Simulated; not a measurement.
# Ni2F4, r2SCAN: a self-consistent calculation at fixed positions

Program: an electronic-structure code (development build), plane waves with its own PAW datasets. The cell is a known structure type with other elements put in, at an estimated volume. It was generated, and needn't be a real material.

## Input

Lengths are in Å, energies in eV and positions fractional. Keys for the starting density, mixing and convergence are left out.

```yaml
crystal:
  lattice:
    - [4.65737163, 0.0, 0.0]
    - [0.0, 4.65737163, 0.0]
    - [0.0, 0.0, 3.06153105]
  atoms:
    - { symbol: Ni, position: [0.0, 0.0, 0.0], spin: 2.0 }
    - { symbol: Ni, position: [0.5, 0.5, 0.5], spin: -2.0 }
    - { symbol: F, position: [0.304, 0.304, 0.0] }
    - { symbol: F, position: [0.696, 0.696, 0.0] }
    - { symbol: F, position: [0.804, 0.196, 0.5] }
    - { symbol: F, position: [0.196, 0.804, 0.5] }
kpoints:
  mp_grid: { grid: [4, 4, 6], shift: [0.0, 0.0, 0.0] }
magnetization:
  spin_polarized: true
scf:
  occupations: { method: fermi_dirac, width: 0.0156 }
hamiltonian:
  pseudopotentials: { kind: paw }
  xc: r2scan
basis:
  ecutwfc: 500
```

## Result

- Free energy: -14931.5367 eV per cell, -2488.5894 eV per atom (its zero depends on the PAW datasets)
- Energy extrapolated to zero smearing: -14931.5367 eV per cell
- Valence electrons: 64
- k-points at the start of the run: 28
- Spin: collinear
- Total spin moment of the cell: about 0.0 μB

Electrons near each atom are the smooth valence density's integral over a sphere (radii in Å: Ni 1.38, F 0.96). The spheres may overlap, only waves up to 11 Å⁻¹ are summed, and the values aren't ionic charges. The spin moments are the program's own, from other spheres that don't overlap.

| Atom | Electrons | Spin moment, μB |
|---|---|---|
| Ni 1 | 17.58 | 1.71 |
| Ni 2 | 17.58 | -1.71 |
| F 3 | 6.76 | -0.04 |
| F 4 | 6.76 | -0.04 |
| F 5 | 6.76 | 0.04 |
| F 6 | 6.76 | 0.04 |

Long-wave Fourier components of the smooth valence density, as its integral over the cell times exp(-iG·r), in electrons:

| h k l | d, Å | Re | Im |
|---|---|---|---|
| 1 1 0 | 3.293 | 30.3 | 0.00 |
| 1 -1 0 | 3.293 | 30.3 | 0.00 |
| 0 1 1 | 2.558 | 18.2 | 0.00 |
| 0 1 -1 | 2.558 | 18.2 | 0.00 |
| 1 0 1 | 2.558 | 18.2 | 0.00 |
| 1 0 -1 | 2.558 | 18.2 | 0.00 |
| 0 2 0 | 2.329 | 9.09 | 0.00 |
| 2 0 0 | 2.329 | 9.09 | 0.00 |
| 1 1 1 | 2.242 | -15.9 | 0.00 |
| 1 1 -1 | 2.242 | -15.9 | 0.00 |
| 1 -1 1 | 2.242 | 15.9 | 0.00 |
| 1 -1 -1 | 2.242 | 15.9 | 0.00 |
| 1 2 0 | 2.083 | 9.90 | 0.00 |
| 1 -2 0 | 2.083 | -9.90 | 0.00 |

This state isn't known to be the ground state.
